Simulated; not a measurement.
# HgAs2Ir6, PBE: a self-consistent calculation at fixed positions

Program: an electronic-structure code (development build), plane waves with its own PAW datasets. The cell is a known structure type with other elements put in, at an estimated volume. It was generated, and needn't be a real material.

## Input

Lengths are in Å, energies in eV and positions fractional. Keys for the starting density, mixing and convergence are left out.

```yaml
crystal:
  lattice:
    - [5.396448, 0.0, 0.0]
    - [-2.698224, 4.673463, 0.0]
    - [0.0, 0.0, 5.440162]
  atoms:
    - { symbol: Hg, position: [0.0, 0.0, 0.0] }
    - { symbol: As, position: [0.33333, 0.66667, 0.5] }
    - { symbol: As, position: [0.66667, 0.33333, 0.5] }
    - { symbol: Ir, position: [0.6243, 0.0, 0.2913] }
    - { symbol: Ir, position: [0.0, 0.6243, 0.2913] }
    - { symbol: Ir, position: [0.3757, 0.3757, 0.2913] }
    - { symbol: Ir, position: [0.0, 0.3757, 0.7087] }
    - { symbol: Ir, position: [0.3757, 0.0, 0.7087] }
    - { symbol: Ir, position: [0.6243, 0.6243, 0.7087] }
kpoints:
  mp_grid: { grid: [4, 4, 4], shift: [0.0, 0.0, 0.5] }
magnetization:
  spin_polarized: false
scf:
  occupations: { method: fermi_dirac, width: 0.082 }
  lower_state_search: "off"
hamiltonian:
  pseudopotentials: { kind: paw }
  xc: pbe
basis:
  ecutwfc: 420
```

## Result

- Free energy: -95111.7513 eV per cell, -10567.9724 eV per atom (its zero depends on the PAW datasets)
- Energy extrapolated to zero smearing: -95111.6736 eV per cell
- Valence electrons: 152
- k-points at the start of the run: 10
- Spin: not polarised

Electrons near each atom are the smooth valence density's integral over a sphere (radii in Å: Hg 1.40, As 1.40, Ir 1.40). The spheres may overlap, only waves up to 11 Å⁻¹ are summed, and the values aren't ionic charges.

| Atom | Electrons |
|---|---|
| Hg 1 | 19.12 |
| As 2 | 18.83 |
| As 3 | 18.83 |
| Ir 4 | 16.87 |
| Ir 5 | 16.87 |
| Ir 6 | 16.87 |
| Ir 7 | 16.87 |
| Ir 8 | 16.87 |
| Ir 9 | 16.87 |

Long-wave Fourier components of the smooth valence density, as its integral over the cell times exp(-iG·r), in electrons:

| h k l | d, Å | Re | Im |
|---|---|---|---|
| 0 0 1 | 5.440 | -31.0 | 0.00 |
| 0 1 0 | 4.673 | -7.62 | 0.00 |
| 1 0 0 | 4.673 | -7.62 | 0.00 |
| 1 -1 0 | 4.673 | -7.62 | 0.00 |
| 0 1 1 | 3.545 | 27.6 | 0.00 |
| 0 1 -1 | 3.545 | 27.6 | 0.00 |
| 1 0 1 | 3.545 | 27.6 | 0.00 |
| 1 0 -1 | 3.545 | 27.6 | 0.00 |
| 1 -1 1 | 3.545 | 27.6 | 0.00 |
| 1 -1 -1 | 3.545 | 27.6 | 0.00 |
| 0 0 2 | 2.720 | -16.4 | 0.00 |
| 1 1 0 | 2.698 | 4.91 | 0.00 |
| 1 -2 0 | 2.698 | 4.91 | 0.00 |
| 2 -1 0 | 2.698 | 4.91 | 0.00 |

This state isn't known to be the ground state.
